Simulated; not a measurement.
# SbAuMg2Cu2, PBE: a self-consistent calculation at fixed positions

Program: an electronic-structure code (development build), plane waves with its own PAW datasets. The cell is a crystal's, with a point defect. It was generated, and needn't be a real material.

## Input

Lengths are in Å, energies in eV and positions fractional. Keys for the starting density, mixing and convergence are left out.

```yaml
crystal:
  lattice:
    - [-5.888872, 2.904526, 2.901337]
    - [2.9542, -0.007172, 2.928037]
    - [2.960025, 2.948701, -0.012997]
  atoms:
    - { symbol: Sb, position: [0.992482, 0.993811, 0.01588] }
    - { symbol: Au, position: [0.482784, 0.498289, 0.520065] }
    - { symbol: Mg, position: [0.252525, 0.718092, 0.767885] }
    - { symbol: Mg, position: [0.751214, 0.224141, 0.238186] }
    - { symbol: Cu, position: [0.133908, 0.38473, 0.338023] }
    - { symbol: Cu, position: [0.641502, 0.8839, 0.884254] }
kpoints:
  mp_grid: { grid: [3, 5, 5], shift: [0.0, 0.0, 0.5] }
magnetization:
  spin_polarized: false
scf:
  occupations: { method: fermi_dirac }
  lower_state_search: "off"
hamiltonian:
  pseudopotentials: { kind: paw }
  xc: pbe
basis:
  ecutwfc: 420
```

## Result

- Free energy: -36731.8462 eV per cell, -6121.9744 eV per atom (its zero depends on the PAW datasets)
- Energy extrapolated to zero smearing: -36731.8165 eV per cell
- Valence electrons: 92
- k-points at the start of the run: 38
- Spin: not polarised

Electrons near each atom are the smooth valence density's integral over a sphere (radii in Å: Sb 1.40, Au 1.40, Mg 1.40, Cu 1.40). The spheres may overlap, only waves up to 11 Å⁻¹ are summed, and the values aren't ionic charges.

| Atom | Electrons |
|---|---|
| Sb 1 | 13.48 |
| Au 2 | 18.01 |
| Mg 3 | 9.26 |
| Mg 4 | 9.28 |
| Cu 5 | 19.12 |
| Cu 6 | 18.95 |

Long-wave Fourier components of the smooth valence density, as its integral over the cell times exp(-iG·r), in electrons:

| h k l | d, Å | Re | Im |
|---|---|---|---|
| 1 0 0 | 6.741 | -3.26 | -0.68 |
| 0 0 1 | 3.561 | 1.74 | -2.29 |
| 1 -1 -1 | 3.559 | -6.34 | 1.18 |
| 0 1 0 | 3.543 | -3.56 | 0.24 |
| 1 0 -1 | 3.410 | 12.5 | 34.4 |
| 1 -1 0 | 3.401 | 8.66 | 34.9 |
| 0 1 1 | 3.390 | 7.02 | 25.8 |
| 2 0 0 | 3.370 | 2.47 | -26.1 |
| 2 -1 -1 | 2.951 | 5.05 | 7.92 |
| 1 0 1 | 2.939 | 5.70 | -1.30 |
| 1 1 0 | 2.925 | 5.28 | 8.48 |
| 2 0 -1 | 2.700 | -1.76 | -4.28 |
| 2 -1 0 | 2.699 | -2.77 | -0.64 |
| 1 1 1 | 2.681 | -4.45 | 3.61 |

This state isn't known to be the ground state.
